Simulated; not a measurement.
# Cu4GeSm2Sn4, r2SCAN: a self-consistent calculation at fixed positions

Program: an electronic-structure code (development build), plane waves with its own PAW datasets. The cell is a crystal's, with a point defect. It was generated, and needn't be a real material.

## Input

Lengths are in Å, energies in eV and positions fractional. Keys for the starting density, mixing and convergence are left out.

```yaml
crystal:
  lattice:
    - [0.078481, 4.418536, -0.006939]
    - [4.135506, 0.078481, -0.019116]
    - [2.161078, 2.268142, -12.268659]
  atoms:
    - { symbol: Cu, position: [0.4837, 0.432959, 0.114221] }
    - { symbol: Ge, position: [0.141397, 0.141852, 0.681546] }
    - { symbol: Cu, position: [0.502936, 0.520466, 0.907203] }
    - { symbol: Sm, position: [0.689763, 0.775704, 0.623138] }
    - { symbol: Sm, position: [0.952559, 0.018241, 0.980822] }
    - { symbol: Sn, position: [0.291107, 0.868511, 0.41939] }
    - { symbol: Sn, position: [0.715019, 0.282814, 0.416646] }
    - { symbol: Sn, position: [0.436136, 0.894966, 0.190842] }
    - { symbol: Sn, position: [0.892812, 0.362335, 0.189238] }
    - { symbol: Cu, position: [0.034211, 0.617842, 0.799051] }
    - { symbol: Cu, position: [0.657511, 0.056705, 0.814279] }
kpoints:
  mp_grid: { grid: [4, 5, 2], shift: [0.0, 0.5, 0.5] }
magnetization:
  spin_polarized: false
scf:
  occupations: { method: methfessel_paxton, width: 0.0236 }
hamiltonian:
  pseudopotentials: { kind: paw }
  xc: r2scan
basis:
  ecutwfc: 500
```

## Result

- Free energy: -71487.5852 eV per cell, -6498.8714 eV per atom (its zero depends on the PAW datasets)
- Energy extrapolated to zero smearing: -71487.5851 eV per cell
- Valence electrons: 178
- k-points at the start of the run: 20
- Spin: not polarised

Electrons near each atom are the smooth valence density's integral over a sphere (radii in Å: Cu 1.40, Ge 1.40, Sm 1.40, Sn 1.40). The spheres may overlap, only waves up to 11 Å⁻¹ are summed, and the values aren't ionic charges.

| Atom | Electrons |
|---|---|
| Cu 1 | 19.44 |
| Ge 2 | 13.06 |
| Cu 3 | 18.61 |
| Sm 4 | 13.73 |
| Sm 5 | 13.77 |
| Sn 6 | 12.38 |
| Sn 7 | 12.43 |
| Sn 8 | 12.65 |
| Sn 9 | 12.64 |
| Cu 10 | 18.68 |
| Cu 11 | 18.73 |

Long-wave Fourier components of the smooth valence density, as its integral over the cell times exp(-iG·r), in electrons:

| h k l | d, Å | Re | Im |
|---|---|---|---|
| 0 0 1 | 12.255 | 27.6 | 19.6 |
| 0 0 2 | 6.128 | -17.3 | 6.17 |
| 1 0 1 | 4.348 | -18.2 | 21.4 |
| 1 0 0 | 4.344 | -18.4 | 16.6 |
| 0 0 3 | 4.085 | -30.3 | -15.9 |
| 0 1 1 | 4.082 | -32.5 | 2.71 |
| 0 1 0 | 4.070 | -1.75 | -2.37 |
| 1 0 2 | 3.890 | -16.8 | 2.20 |
| 1 0 -1 | 3.880 | -2.97 | -13.1 |
| 0 1 2 | 3.702 | -7.22 | 1.99 |
| 0 1 -1 | 3.675 | -6.72 | -14.2 |
| 1 0 3 | 3.286 | 11.0 | -15.1 |
| 1 0 -2 | 3.276 | -5.26 | -1.25 |
| 0 1 3 | 3.174 | 7.27 | -3.85 |

This state isn't known to be the ground state.
